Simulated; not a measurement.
# O8Pt4Zn2Cd2, r2SCAN: a self-consistent calculation at fixed positions

Program: an electronic-structure code (development build), plane waves with its own PAW datasets. The cell is a stack of two films. It was generated, and needn't be a real material.

## Input

Lengths are in Å, energies in eV and positions fractional. Keys for the starting density, mixing and convergence are left out.

```yaml
crystal:
  lattice:
    - [2.556615, -0.012348, -0.034543]
    - [-0.553521, -3.62513, 0.009608]
    - [-0.276929, -0.011097, 20.662504]
  atoms:
    - { symbol: O, position: [0.058428, 0.20617, 0.049823] }
    - { symbol: O, position: [0.676149, 0.397719, 0.149502] }
    - { symbol: O, position: [0.286703, 0.599091, 0.230391] }
    - { symbol: O, position: [0.95816, 0.849628, 0.323545] }
    - { symbol: O, position: [0.833412, 0.646792, 0.03522] }
    - { symbol: O, position: [0.422172, 0.85355, 0.125335] }
    - { symbol: O, position: [0.042638, 0.088474, 0.212699] }
    - { symbol: O, position: [0.762433, 0.309175, 0.310524] }
    - { symbol: Pt, position: [0.237037, 0.561593, 0.636564] }
    - { symbol: Pt, position: [0.206673, 0.589203, 0.947169] }
    - { symbol: Pt, position: [0.228453, 0.568367, 0.485439] }
    - { symbol: Pt, position: [0.195667, 0.532862, 0.802786] }
    - { symbol: Zn, position: [0.684587, 0.061761, 0.567603] }
    - { symbol: Zn, position: [0.622497, 0.058044, 0.877214] }
    - { symbol: Cd, position: [0.660058, 0.040652, 0.40828] }
    - { symbol: Cd, position: [0.664309, 0.061619, 0.727501] }
kpoints:
  mp_grid: { grid: [7, 5, 1], shift: [0.0, 0.0, 0.0] }
magnetization:
  spin_polarized: false
scf:
  occupations: { method: fermi_dirac }
  lower_state_search: "off"
hamiltonian:
  pseudopotentials: { kind: paw }
  xc: r2scan
basis:
  ecutwfc: 500
```

## Result

- Free energy: -77845.5355 eV per cell, -4865.3460 eV per atom (its zero depends on the PAW datasets)
- Energy extrapolated to zero smearing: -77845.3427 eV per cell
- Valence electrons: 184
- k-points at the start of the run: 18
- Spin: not polarised

Electrons near each atom are the smooth valence density's integral over a sphere (radii in Å: O 0.95, Pt 1.40, Zn 1.40, Cd 1.40). The spheres may overlap, only waves up to 11 Å⁻¹ are summed, and the values aren't ionic charges.

| Atom | Electrons |
|---|---|
| O 1 | 5.22 |
| O 2 | 5.11 |
| O 3 | 5.11 |
| O 4 | 5.36 |
| O 5 | 5.33 |
| O 6 | 5.12 |
| O 7 | 5.12 |
| O 8 | 5.26 |
| Pt 9 | 17.24 |
| Pt 10 | 17.10 |
| Pt 11 | 17.26 |
| Pt 12 | 17.35 |
| Zn 13 | 11.56 |
| Zn 14 | 11.69 |
| Cd 15 | 19.16 |
| Cd 16 | 19.15 |

Long-wave Fourier components of the smooth valence density, as its integral over the cell times exp(-iG·r), in electrons:

| h k l | d, Å | Re | Im |
|---|---|---|---|
| 0 0 1 | 20.657 | -12.0 | 21.7 |
| 0 0 2 | 10.328 | 1.25 | 9.63 |
| 0 0 3 | 6.886 | -3.59 | -7.82 |
| 0 0 4 | 5.164 | 0.14 | 11.9 |
| 0 0 5 | 4.131 | 6.02 | 1.71 |
| 0 1 0 | 3.628 | -1.84 | 2.95 |
| 0 1 1 | 3.574 | -13.4 | -3.77 |
| 0 1 -1 | 3.572 | -11.5 | 10.8 |
| 0 0 6 | 3.443 | -9.76 | 6.25 |
| 0 1 2 | 3.424 | -9.89 | 17.8 |
| 0 1 -2 | 3.421 | -10.1 | 1.74 |
| 0 1 3 | 3.211 | -2.05 | -15.9 |
| 0 1 -3 | 3.208 | 11.9 | 18.5 |
| 0 1 4 | 2.970 | -17.8 | 6.17 |

This state isn't known to be the ground state.
